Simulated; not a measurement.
# Cu2S2, PBEsol +U: a self-consistent calculation at fixed positions

Program: an electronic-structure code (development build), plane waves with its own PAW datasets. The cell is a known structure type with other elements put in, at an estimated volume. It was generated, and needn't be a real material.

## Input

Lengths are in Å, energies in eV and positions fractional. Keys for the starting density, mixing and convergence are left out.

```yaml
crystal:
  lattice:
    - [5.0668198, 2.5334099, 2.5334099]
    - [2.5334099, 5.0668198, 2.5334099]
    - [2.5334099, 2.5334099, 5.0668198]
  atoms:
    - { symbol: Cu, position: [0.0, 0.0, 0.0], spin: 1.0 }
    - { symbol: Cu, position: [0.5, 0.5, 0.5], spin: 1.0 }
    - { symbol: S, position: [0.25, 0.25, 0.25] }
    - { symbol: S, position: [0.75, 0.75, 0.75] }
kpoints:
  mp_grid: { grid: [6, 6, 6], shift: [0.5, 0.5, 0.5] }
magnetization:
  spin_polarized: true
scf:
  occupations: { method: fermi_dirac }
hamiltonian:
  pseudopotentials: { kind: paw }
  xc: pbesol
  hubbard:
    projectors: all-electron-ortho-atomic
    sites: [{ species: Cu, l: d, u_eff: 1.78 }]
basis:
  ecutwfc: 420
```

## Result

- Free energy: -14946.9031 eV per cell, -3736.7258 eV per atom (its zero depends on the PAW datasets)
- Energy extrapolated to zero smearing: -14946.8596 eV per cell
- Valence electrons: 50
- k-points at the start of the run: 28
- Spin: collinear, with every site's spin moment under 0.01 μB

Electrons near each atom are the smooth valence density's integral over a sphere (radii in Å: Cu 1.40, S 1.32). The spheres may overlap, only waves up to 11 Å⁻¹ are summed, and the values aren't ionic charges.

| Atom | Electrons |
|---|---|
| Cu 1 | 18.35 |
| Cu 2 | 18.35 |
| S 3 | 5.22 |
| S 4 | 5.22 |

Long-wave Fourier components of the smooth valence density, as its integral over the cell times exp(-iG·r), in electrons:

| h k l | d, Å | Re | Im |
|---|---|---|---|
| 0 1 1 | 2.925 | 23.8 | 0.00 |
| 1 0 1 | 2.925 | 23.8 | 0.00 |
| 1 1 0 | 2.925 | 23.8 | 0.00 |
| 2 2 2 | 2.925 | 23.8 | 0.00 |
| 1 2 1 | 2.533 | 30.2 | 0.00 |
| 2 1 1 | 2.533 | 30.2 | 0.00 |
| 1 1 2 | 2.533 | 30.2 | 0.00 |
| 3 2 3 | 1.791 | 21.6 | 0.00 |
| 1 -1 0 | 1.791 | 21.6 | 0.00 |
| 3 3 2 | 1.791 | 21.6 | 0.00 |
| 0 1 -1 | 1.791 | 21.6 | 0.00 |
| 1 0 -1 | 1.791 | 21.6 | 0.00 |
| 2 3 3 | 1.791 | 21.6 | 0.00 |
| 1 3 2 | 1.528 | 17.6 | 0.00 |

This state isn't known to be the ground state.
